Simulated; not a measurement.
# Sc2Rh2, a composed functional: a self-consistent calculation at fixed positions

Program: an electronic-structure code (development build), plane waves with its own PAW datasets. The cell is strained, with displaced atoms. It was generated, and needn't be a real material.

## Input

Lengths are in Å, energies in eV and positions fractional. Keys for the starting density, mixing and convergence are left out.

```yaml
crystal:
  lattice:
    - [3.157957, 0.03866, -3.210622]
    - [0.042158, 3.153715, 0.003498]
    - [3.150258, 0.045657, 3.202923]
  atoms:
    - { symbol: Sc, position: [0.009798, 0.501089, 0.516008] }
    - { symbol: Sc, position: [0.52377, 0.529664, 0.002303] }
    - { symbol: Rh, position: [0.00287, 0.05721, 0.989664] }
    - { symbol: Rh, position: [0.514748, 0.01592, 0.458172] }
kpoints:
  mp_grid: { grid: [4, 6, 4], shift: [0.5, 0.5, 0.5] }
magnetization:
  spin_polarized: false
scf:
  occupations: { method: gaussian, width: 0.1574 }
  lower_state_search: "off"
hamiltonian:
  pseudopotentials: { kind: paw }
  xc: { exchange: { rpw86: 0.67, rpbe: 0.33 }, correlation: lyp }
basis:
  ecutwfc: 420
```

## Result

- Free energy: -17170.3947 eV per cell, -4292.5987 eV per atom (its zero depends on the PAW datasets)
- Energy extrapolated to zero smearing: -17170.3845 eV per cell
- Valence electrons: 56
- k-points at the start of the run: 48
- Spin: not polarised

Electrons near each atom are the smooth valence density's integral over a sphere (radii in Å: Sc 1.40, Rh 1.40). The spheres may overlap, only waves up to 11 Å⁻¹ are summed, and the values aren't ionic charges.

| Atom | Electrons |
|---|---|
| Sc 1 | 9.89 |
| Sc 2 | 9.93 |
| Rh 3 | 16.44 |
| Rh 4 | 16.43 |

Long-wave Fourier components of the smooth valence density, as the integral over the cell of the density times exp(-iG·r), in electrons:

| h k l | d, Å | Re | Im |
|---|---|---|---|
| 1 0 0 | 4.502 | 0.13 | 1.77 |
| 0 0 1 | 4.491 | 0.49 | -1.97 |
| 1 0 -1 | 3.207 | 8.58 | -4.28 |
| 1 0 1 | 3.153 | 9.15 | 4.63 |
| 0 1 0 | 3.153 | 8.49 | -3.81 |
| 0 1 1 | 2.606 | -0.20 | -3.73 |
| 1 1 0 | 2.604 | -0.79 | -3.14 |
| 1 -1 0 | 2.562 | -0.54 | 3.54 |
| 0 1 -1 | 2.556 | -0.18 | 0.90 |
| 1 1 1 | 2.260 | 24.7 | -4.33 |
| 2 0 0 | 2.251 | 24.9 | -3.72 |
| 1 -1 -1 | 2.251 | 24.7 | 0.62 |
| 1 1 -1 | 2.246 | 23.4 | -8.18 |
| 0 0 2 | 2.246 | 24.0 | 3.90 |

This state isn't known to be the ground state.
